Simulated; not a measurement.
# GeS2Ru2O4, a composed functional: a self-consistent calculation at fixed positions

Program: an electronic-structure code (development build), plane waves with its own PAW datasets. The cell is a stack of two films. It was generated, and needn't be a real material.

## Input

Lengths are in Å, energies in eV and positions fractional. Keys for the starting density, mixing and convergence are left out.

```yaml
crystal:
  lattice:
    - [3.255934, 0.007318, 0.014896]
    - [-0.010933, -4.838805, -0.080833]
    - [0.035897, 0.130386, 7.721945]
  atoms:
    - { symbol: Ge, position: [0.097068, 0.561942, 0.223829] }
    - { symbol: S, position: [0.623128, 0.80253, 0.339442] }
    - { symbol: S, position: [0.63848, 0.320859, 0.062842] }
    - { symbol: Ru, position: [0.349251, 0.768882, 0.904853] }
    - { symbol: Ru, position: [0.882045, 0.24761, 0.648471] }
    - { symbol: O, position: [0.324478, 0.085602, 0.552] }
    - { symbol: O, position: [0.80535, 0.552893, 0.490827] }
    - { symbol: O, position: [0.328972, 0.463706, 0.742236] }
    - { symbol: O, position: [0.800072, 0.929259, 0.815475] }
kpoints:
  mp_grid: { grid: [6, 4, 3], shift: [0.0, 0.5, 0.5] }
magnetization:
  spin_polarized: false
scf:
  occupations: { method: gaussian, width: 0.1895 }
  lower_state_search: "off"
hamiltonian:
  pseudopotentials: { kind: paw }
  xc: { exchange: { b88: 0.46, rpw86: 0.54 }, correlation: vwn5 }
basis:
  ecutwfc: 420
```

## Result

- Free energy: -20432.7301 eV per cell, -2270.3033 eV per atom (its zero depends on the PAW datasets)
- Energy extrapolated to zero smearing: -20432.6635 eV per cell
- Valence electrons: 82
- k-points at the start of the run: 36
- Spin: not polarised

Electrons near each atom are the smooth valence density's integral over a sphere (radii in Å: Ge 1.40, S 1.32, Ru 1.40, O 0.95). The spheres may overlap, only waves up to 11 Å⁻¹ are summed, and the values aren't ionic charges.

| Atom | Electrons |
|---|---|
| Ge 1 | 13.51 |
| S 2 | 5.72 |
| S 3 | 5.41 |
| Ru 4 | 15.52 |
| Ru 5 | 15.79 |
| O 6 | 5.73 |
| O 7 | 5.69 |
| O 8 | 5.76 |
| O 9 | 5.78 |

Long-wave Fourier components of the smooth valence density, as its integral over the cell times exp(-iG·r), in electrons:

| h k l | d, Å | Re | Im |
|---|---|---|---|
| 0 0 1 | 7.718 | -1.60 | 13.2 |
| 0 1 0 | 4.837 | -10.5 | 4.67 |
| 0 1 -1 | 4.162 | -8.95 | 2.54 |
| 0 1 1 | 4.038 | 8.58 | 25.6 |
| 0 0 2 | 3.859 | -7.78 | -2.56 |
| 1 0 0 | 3.256 | 4.42 | -2.37 |
| 0 1 -2 | 3.067 | 32.2 | -6.81 |
| 1 0 1 | 3.010 | -9.46 | -13.4 |
| 1 0 -1 | 2.990 | -4.75 | -4.10 |
| 0 1 2 | 2.969 | -15.2 | 5.26 |
| 1 -1 0 | 2.706 | -16.4 | 10.4 |
| 1 1 0 | 2.696 | 2.33 | -2.22 |
| 1 -1 1 | 2.575 | -13.6 | 11.1 |
| 0 0 3 | 2.573 | -4.98 | 13.9 |

This state isn't known to be the ground state.
